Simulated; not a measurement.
# Cd2Br6Cs2, PBE with spin-orbit coupling: a self-consistent calculation at fixed positions

Program: an electronic-structure code (development build), plane waves with its own PAW datasets. The cell is strained, with displaced atoms. It was generated, and needn't be a real material.

## Input

Lengths are in Å, energies in eV and positions fractional. Keys for the starting density, mixing and convergence are left out.

```yaml
crystal:
  lattice:
    - [3.301344, 5.873592, -0.144229]
    - [-3.449464, 5.95911, -0.108758]
    - [-0.030486, -0.125532, 6.004695]
  atoms:
    - { symbol: Cd, position: [0.979827, 0.038909, 0.019615] }
    - { symbol: Cd, position: [0.984095, 0.005493, 0.478515] }
    - { symbol: Br, position: [0.139341, 0.620103, 0.264294] }
    - { symbol: Br, position: [0.355292, 0.836681, 0.743302] }
    - { symbol: Br, position: [0.152191, 0.193718, 0.22384] }
    - { symbol: Br, position: [0.822504, 0.382757, 0.720054] }
    - { symbol: Br, position: [0.644743, 0.182586, 0.250478] }
    - { symbol: Br, position: [0.829335, 0.77941, 0.772729] }
    - { symbol: Cs, position: [0.639846, 0.686756, 0.219312] }
    - { symbol: Cs, position: [0.335076, 0.311508, 0.766429] }
kpoints:
  mp_grid: { grid: [3, 3, 3], shift: [0.0, 0.5, 0.0] }
magnetization:
  noncollinear: true
  spin_orbit: true
scf:
  occupations: { method: fermi_dirac, width: 0.0255 }
hamiltonian:
  pseudopotentials: { kind: paw_fr }
  xc: pbe
basis:
  ecutwfc: 420
```

## Result

- Free energy: -44571.6264 eV per cell, -4457.1626 eV per atom (its zero depends on the PAW datasets)
- Energy extrapolated to zero smearing: -44571.6264 eV per cell
- Valence electrons: 100
- k-points at the start of the run: 14
- Spin: spinor wavefunctions, with every site's spin moment under 0.01 μB

Electrons near each atom are the smooth valence density's integral over a sphere (radii in Å: Cd 1.40, Br 1.40, Cs 1.40). The spheres may overlap, only waves up to 11 Å⁻¹ are summed, and the values aren't ionic charges.

| Atom | Electrons |
|---|---|
| Cd 1 | 19.08 |
| Cd 2 | 18.97 |
| Br 3 | 6.22 |
| Br 4 | 6.22 |
| Br 5 | 6.43 |
| Br 6 | 6.24 |
| Br 7 | 6.38 |
| Br 8 | 6.21 |
| Cs 9 | 6.76 |
| Cs 10 | 6.76 |

Long-wave Fourier components of the smooth valence density, as its integral over the cell times exp(-iG·r), in electrons:

| h k l | d, Å | Re | Im |
|---|---|---|---|
| 0 0 1 | 6.000 | 1.88 | -4.45 |
| 0 1 0 | 5.926 | 29.8 | -4.80 |
| 1 1 0 | 5.911 | 27.2 | -2.63 |
| 1 0 0 | 5.798 | 32.7 | 4.45 |
| 1 1 -1 | 4.303 | -4.18 | 2.41 |
| 0 1 -1 | 4.241 | 2.06 | 1.44 |
| 1 0 -1 | 4.234 | -1.33 | 5.25 |
| 0 1 1 | 4.192 | -1.61 | -7.03 |
| 1 1 1 | 4.124 | -0.02 | -8.21 |
| 1 0 1 | 4.107 | -0.03 | -4.44 |
| 1 2 0 | 3.442 | 30.7 | -7.01 |
| 1 -1 0 | 3.374 | 27.9 | 6.26 |
| 2 1 0 | 3.366 | 28.5 | 4.21 |
| 1 2 -1 | 3.027 | 1.96 | -2.10 |

This state isn't known to be the ground state.
